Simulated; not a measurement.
# SnMg2Ga2B2O6, RPBE: a self-consistent calculation at fixed positions

Program: an electronic-structure code (development build), plane waves with its own PAW datasets. The cell is a stack of two films. It was generated, and needn't be a real material.

## Input

Lengths are in Å, energies in eV and positions fractional. Keys for the starting density, mixing and convergence are left out.

```yaml
crystal:
  lattice:
    - [4.732903, -0.070551, -0.043067]
    - [2.427548, -4.227052, 0.054351]
    - [-0.084594, -0.172114, 8.951679]
  atoms:
    - { symbol: Sn, position: [0.085158, 0.720727, 0.231587] }
    - { symbol: Mg, position: [0.378519, 0.006024, 0.345657] }
    - { symbol: Mg, position: [0.757553, 0.331465, 0.109808] }
    - { symbol: Ga, position: [0.602272, 0.08481, 0.758477] }
    - { symbol: Ga, position: [0.286128, 0.737151, 0.533325] }
    - { symbol: B, position: [0.966172, 0.400641, 0.649625] }
    - { symbol: B, position: [0.26555, 0.735424, 0.895798] }
    - { symbol: O, position: [0.941964, 0.719839, 0.655884] }
    - { symbol: O, position: [0.254711, 0.101587, 0.650693] }
    - { symbol: O, position: [0.648696, 0.407627, 0.650648] }
    - { symbol: O, position: [0.327696, 0.400004, 0.896746] }
    - { symbol: O, position: [0.981359, 0.037011, 0.899705] }
    - { symbol: O, position: [0.579465, 0.775454, 0.903958] }
kpoints:
  mp_grid: { grid: [5, 4, 2], shift: [0.5, 0.0, 0.0] }
magnetization:
  spin_polarized: false
scf:
  occupations: { method: gaussian, width: 0.0703 }
hamiltonian:
  pseudopotentials: { kind: paw }
  xc: rpbe
basis:
  ecutwfc: 420
```

## Result

- Free energy: -21194.2364 eV per cell, -1630.3259 eV per atom (its zero depends on the PAW datasets)
- Energy extrapolated to zero smearing: -21194.2363 eV per cell
- Valence electrons: 102
- k-points at the start of the run: 22
- Spin: not polarised

Electrons near each atom are the smooth valence density's integral over a sphere (radii in Å: Sn 1.40, Mg 1.40, Ga 1.40, B 1.15, O 0.95). The spheres may overlap, only waves up to 11 Å⁻¹ are summed, and the values aren't ionic charges.

| Atom | Electrons |
|---|---|
| Sn 1 | 12.32 |
| Mg 2 | 9.03 |
| Mg 3 | 8.75 |
| Ga 4 | 13.10 |
| Ga 5 | 12.47 |
| B 6 | 4.34 |
| B 7 | 4.12 |
| O 8 | 5.82 |
| O 9 | 5.92 |
| O 10 | 5.85 |
| O 11 | 5.75 |
| O 12 | 5.83 |
| O 13 | 5.69 |

Long-wave Fourier components of the smooth valence density, as its integral over the cell times exp(-iG·r), in electrons:

| h k l | d, Å | Re | Im |
|---|---|---|---|
| 0 0 1 | 8.946 | -3.04 | 16.5 |
| 0 0 2 | 4.473 | -13.1 | -5.22 |
| 0 1 0 | 4.188 | 9.29 | 8.90 |
| 1 1 0 | 4.173 | 11.5 | 5.74 |
| 1 0 0 | 4.067 | -5.98 | -8.65 |
| 0 1 1 | 3.849 | 4.52 | -5.89 |
| 1 1 1 | 3.784 | -3.09 | -0.11 |
| 1 1 -1 | 3.779 | 7.08 | 9.17 |
| 1 0 -1 | 3.752 | 10.2 | 26.0 |
| 0 1 -1 | 3.739 | -11.5 | -15.8 |
| 1 0 1 | 3.655 | -4.58 | 4.51 |
| 0 1 2 | 3.116 | -12.1 | 19.6 |
| 1 0 -2 | 3.063 | -11.2 | 3.37 |
| 1 1 2 | 3.054 | 11.7 | -27.6 |

This state isn't known to be the ground state.
